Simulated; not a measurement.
# S3Ga2Ag2, RPBE: a self-consistent calculation at fixed positions

Program: an electronic-structure code (development build), plane waves with its own PAW datasets. The cell is a crystal's, with a point defect. It was generated, and needn't be a real material.

## Input

Lengths are in Å, energies in eV and positions fractional. Keys for the starting density, mixing and convergence are left out.

```yaml
crystal:
  lattice:
    - [3.953689, 4.052779, 0.052007]
    - [3.865845, -3.964749, -0.026815]
    - [3.748778, -0.005564, -4.706037]
  atoms:
    - { symbol: S, position: [0.995563, 0.631135, 0.797997] }
    - { symbol: Ga, position: [0.615666, 0.399538, 0.962449] }
    - { symbol: Ga, position: [0.405983, 0.634236, 0.471632] }
    - { symbol: S, position: [0.476447, 0.272574, 0.727465] }
    - { symbol: S, position: [0.284876, 0.496783, 0.23185] }
    - { symbol: Ag, position: [0.121197, 0.860955, 0.985931] }
    - { symbol: Ag, position: [0.89128, 0.088057, 0.507277] }
kpoints:
  mp_grid: { grid: [4, 4, 4], shift: [0.5, 0.5, 0.5] }
magnetization:
  spin_polarized: false
scf:
  occupations: { method: fermi_dirac }
  lower_state_search: "off"
hamiltonian:
  pseudopotentials: { kind: paw }
  xc: rpbe
basis:
  ecutwfc: 420
```

## Result

- Free energy: -25490.5533 eV per cell, -3641.5076 eV per atom (its zero depends on the PAW datasets)
- Energy extrapolated to zero smearing: -25490.5520 eV per cell
- Valence electrons: 82
- k-points at the start of the run: 32
- Spin: not polarised

Electrons near each atom are the smooth valence density's integral over a sphere (radii in Å: S 1.32, Ga 1.40, Ag 1.40). The spheres may overlap, only waves up to 11 Å⁻¹ are summed, and the values aren't ionic charges.

| Atom | Electrons |
|---|---|
| S 1 | 5.70 |
| Ga 2 | 12.57 |
| Ga 3 | 12.44 |
| S 4 | 5.66 |
| S 5 | 5.65 |
| Ag 6 | 18.24 |
| Ag 7 | 17.96 |

Long-wave Fourier components of the smooth valence density, as its integral over the cell times exp(-iG·r), in electrons:

| h k l | d, Å | Re | Im |
|---|---|---|---|
| 1 0 0 | 4.941 | 5.76 | -4.61 |
| 0 1 0 | 4.801 | -0.13 | 4.42 |
| 1 0 1 | 4.766 | -3.95 | -6.14 |
| 0 1 1 | 4.749 | -2.65 | 9.34 |
| 0 0 1 | 4.717 | 0.90 | 6.73 |
| 1 -1 0 | 4.007 | 6.98 | -3.34 |
| 1 1 1 | 3.906 | -3.63 | 1.42 |
| 1 -1 -1 | 3.085 | -16.7 | -41.3 |
| 1 1 0 | 3.065 | 41.9 | 7.24 |
| 1 -1 1 | 3.025 | 6.50 | -43.2 |
| 1 1 2 | 2.955 | 43.0 | 0.54 |
| 2 0 1 | 2.828 | 0.07 | -33.7 |
| 1 0 -1 | 2.797 | 4.93 | -7.19 |
| 0 2 1 | 2.768 | -5.67 | 34.2 |

This state isn't known to be the ground state.
